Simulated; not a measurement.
# Sb6Ho8, a composed functional: a self-consistent calculation at fixed positions

Program: an electronic-structure code (development build), plane waves with its own PAW datasets. The cell is a known structure type with other elements put in, then strained and with its atoms displaced. It was generated, and needn't be a real material.

## Input

Lengths are in Å, energies in eV and positions fractional. Keys for the starting density, mixing and convergence are left out.

```yaml
crystal:
  lattice:
    - [-4.635347, 4.803954, 4.821262]
    - [4.553766, -4.61125, 4.546977]
    - [4.478147, 4.454051, -4.628558]
  atoms:
    - { symbol: Sb, position: [0.234845, 0.612445, 0.372276] }
    - { symbol: Sb, position: [0.411898, 0.266282, 0.637834] }
    - { symbol: Sb, position: [0.763802, 0.870094, 0.118489] }
    - { symbol: Sb, position: [0.111998, 0.775338, 0.863492] }
    - { symbol: Sb, position: [0.637016, 0.398998, 0.26513] }
    - { symbol: Sb, position: [0.839034, 0.093609, 0.711338] }
    - { symbol: Ho, position: [0.172831, 0.152946, 0.177535] }
    - { symbol: Ho, position: [0.884795, 0.469433, 0.030921] }
    - { symbol: Ho, position: [0.504318, 0.037956, 0.3617] }
    - { symbol: Ho, position: [0.987584, 0.846294, 0.514666] }
    - { symbol: Ho, position: [0.366981, 0.50542, 0.004729] }
    - { symbol: Ho, position: [0.63853, 0.628282, 0.651495] }
    - { symbol: Ho, position: [0.987528, 0.328576, 0.504269] }
    - { symbol: Ho, position: [0.487289, 0.982601, 0.856982] }
kpoints:
  mp_grid: { grid: [3, 3, 3], shift: [0.5, 0.5, 0.5] }
magnetization:
  spin_polarized: false
scf:
  occupations: { method: gaussian, width: 0.0144 }
hamiltonian:
  pseudopotentials: { kind: paw }
  xc: { exchange: r2scan, correlation: pbesol }
basis:
  ecutwfc: 500
```

## Result

- Free energy: -129778.2170 eV per cell, -9269.8726 eV per atom (its zero depends on the PAW datasets)
- Energy extrapolated to zero smearing: -129778.2058 eV per cell
- Valence electrons: 258
- k-points at the start of the run: 14
- Spin: not polarised

Electrons near each atom are the smooth valence density's integral over a sphere (radii in Å: Sb 1.40, Ho 1.40). The spheres may overlap, only waves up to 11 Å⁻¹ are summed, and the values aren't ionic charges.

| Atom | Electrons |
|---|---|
| Sb 1 | 13.38 |
| Sb 2 | 13.43 |
| Sb 3 | 13.34 |
| Sb 4 | 13.38 |
| Sb 5 | 13.41 |
| Sb 6 | 13.39 |
| Ho 7 | 18.95 |
| Ho 8 | 18.96 |
| Ho 9 | 18.99 |
| Ho 10 | 18.96 |
| Ho 11 | 18.88 |
| Ho 12 | 18.97 |
| Ho 13 | 18.90 |
| Ho 14 | 18.90 |

Long-wave Fourier components of the smooth valence density, as its integral over the cell times exp(-iG·r), in electrons:

| h k l | d, Å | Re | Im |
|---|---|---|---|
| 1 0 0 | 6.718 | -2.28 | 4.04 |
| 1 -1 0 | 6.572 | 0.60 | -5.33 |
| 1 0 -1 | 6.553 | 1.14 | -2.04 |
| 0 1 -1 | 6.448 | 7.14 | 0.25 |
| 0 1 0 | 6.444 | -0.62 | -5.25 |
| 0 0 1 | 6.353 | -7.16 | -1.87 |
| 1 1 -1 | 4.681 | -1.77 | -14.6 |
| 1 -1 1 | 4.624 | -5.21 | 3.88 |
| 1 -1 -1 | 4.513 | -1.00 | 2.26 |
| 2 0 -1 | 3.889 | -16.5 | -4.86 |
| 2 -1 0 | 3.877 | 4.45 | 3.38 |
| 2 -1 -1 | 3.812 | 6.23 | -9.06 |
| 1 1 0 | 3.798 | -13.5 | 5.25 |
| 1 0 1 | 3.764 | -20.9 | -11.2 |

This state isn't known to be the ground state.
